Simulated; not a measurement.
# Sr, PBE: a self-consistent calculation at fixed positions

Program: an electronic-structure code (development build), plane waves with its own PAW datasets. The system is an isolated atom, molecule or cluster in a periodic box.

## Input

Lengths are in Å, energies in eV and positions fractional. Keys for the starting density, mixing and convergence are left out.

```yaml
crystal:
  lattice:
    - [9.312741, 0.0, 0.0]
    - [0.0, 9.219409, 0.0]
    - [0.0, 0.0, 7.428815]
  atoms:
    - { symbol: Sr, position: [0.218715, 0.089369, 0.083301] }
kpoints:
  mp_grid: { grid: [1, 1, 1], shift: [0.0, 0.0, 0.0] }
magnetization:
  spin_polarized: false
scf:
  occupations: { method: fermi_dirac }
  lower_state_search: "off"
hamiltonian:
  pseudopotentials: { kind: paw }
  xc: pbe
basis:
  ecutwfc: 420
```

## Result

- Free energy: -3542.8969 eV per cell, -3542.8969 eV per atom (its zero depends on the PAW datasets)
- Energy extrapolated to zero smearing: -3542.8968 eV per cell
- Valence electrons: 10
- k-points at the start of the run: 1
- Spin: not polarised

Electrons near each atom are the smooth valence density's integral over a sphere (radii in Å: Sr 1.40). The spheres may overlap, only waves up to 11 Å⁻¹ are summed, and the values aren't ionic charges.

| Atom | Electrons |
|---|---|
| Sr 1 | 7.86 |

Long-wave Fourier components of the smooth valence density, as its integral over the cell times exp(-iG·r), in electrons:

| h k l | d, Å | Re | Im |
|---|---|---|---|
| 1 0 0 | 9.313 | 1.72 | -8.64 |
| 0 1 0 | 9.219 | 7.44 | -4.68 |
| 0 0 1 | 7.429 | 7.05 | -4.07 |
| 1 1 0 | 6.552 | -2.82 | -7.38 |
| 1 -1 0 | 6.552 | 5.43 | -5.74 |
| 1 0 1 | 5.807 | -2.38 | -7.03 |
| 1 0 -1 | 5.807 | 4.89 | -5.57 |
| 0 1 1 | 5.785 | 3.46 | -6.55 |
| 0 1 -1 | 5.785 | 7.40 | -0.28 |
| 1 1 1 | 4.914 | -5.29 | -4.30 |
| 1 1 -1 | 4.914 | 1.08 | -6.73 |
| 1 -1 1 | 4.914 | 1.59 | -6.63 |
| 1 -1 -1 | 4.914 | 6.53 | -1.94 |
| 2 0 0 | 4.656 | -6.17 | -2.56 |

This state isn't known to be the ground state.
